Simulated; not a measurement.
# Rh2Pt4, LDA: a self-consistent calculation at fixed positions

Program: an electronic-structure code (development build), plane waves with its own PAW datasets. The cell is a known structure type with other elements put in, at an estimated volume. It was generated, and needn't be a real material.

## Input

Lengths are in Å, energies in eV and positions fractional. Keys for the starting density, mixing and convergence are left out.

```yaml
crystal:
  lattice:
    - [5.11003, 0.0, 0.0]
    - [0.0, 5.168125, 0.0]
    - [0.0, 0.0, 3.574515]
  atoms:
    - { symbol: Rh, position: [0.0, 0.0, 0.0] }
    - { symbol: Rh, position: [0.5, 0.5, 0.5] }
    - { symbol: Pt, position: [0.29, 0.31, 0.0] }
    - { symbol: Pt, position: [0.71, 0.69, 0.0] }
    - { symbol: Pt, position: [0.79, 0.19, 0.5] }
    - { symbol: Pt, position: [0.21, 0.81, 0.5] }
kpoints:
  mp_grid: { grid: [4, 4, 5], shift: [0.0, 0.0, 0.0] }
magnetization:
  spin_polarized: false
scf:
  occupations: { method: fermi_dirac }
  lower_state_search: "off"
hamiltonian:
  pseudopotentials: { kind: paw }
  xc: lda
basis:
  ecutwfc: 420
```

## Result

- Free energy: -61525.8312 eV per cell, -10254.3052 eV per atom (its zero depends on the PAW datasets)
- Energy extrapolated to zero smearing: -61525.6991 eV per cell
- Valence electrons: 106
- k-points at the start of the run: 27
- Spin: not polarised

Electrons near each atom are the smooth valence density's integral over a sphere (radii in Å: Rh 1.40, Pt 1.40). The spheres may overlap, only waves up to 11 Å⁻¹ are summed, and the values aren't ionic charges.

| Atom | Electrons |
|---|---|
| Rh 1 | 17.91 |
| Rh 2 | 17.91 |
| Pt 3 | 17.53 |
| Pt 4 | 17.53 |
| Pt 5 | 17.53 |
| Pt 6 | 17.53 |

Long-wave Fourier components of the smooth valence density, as its integral over the cell times exp(-iG·r), in electrons:

| h k l | d, Å | Re | Im |
|---|---|---|---|
| 1 1 0 | 3.634 | 28.9 | 0.00 |
| 1 -1 0 | 3.634 | 28.9 | 0.00 |
| 0 1 1 | 2.940 | 5.27 | 0.00 |
| 0 1 -1 | 2.940 | 5.27 | 0.00 |
| 1 0 1 | 2.929 | 10.3 | 0.00 |
| 1 0 -1 | 2.929 | 10.3 | 0.00 |
| 0 2 0 | 2.584 | -8.40 | 0.00 |
| 2 0 0 | 2.555 | -13.6 | 0.00 |
| 1 1 1 | 2.548 | -32.8 | 0.00 |
| 1 1 -1 | 2.548 | -32.8 | 0.00 |
| 1 -1 1 | 2.548 | 32.8 | 0.00 |
| 1 -1 -1 | 2.548 | 32.8 | 0.00 |
| 1 2 0 | 2.306 | 21.3 | 0.00 |
| 1 -2 0 | 2.306 | -21.3 | 0.00 |

This state isn't known to be the ground state.
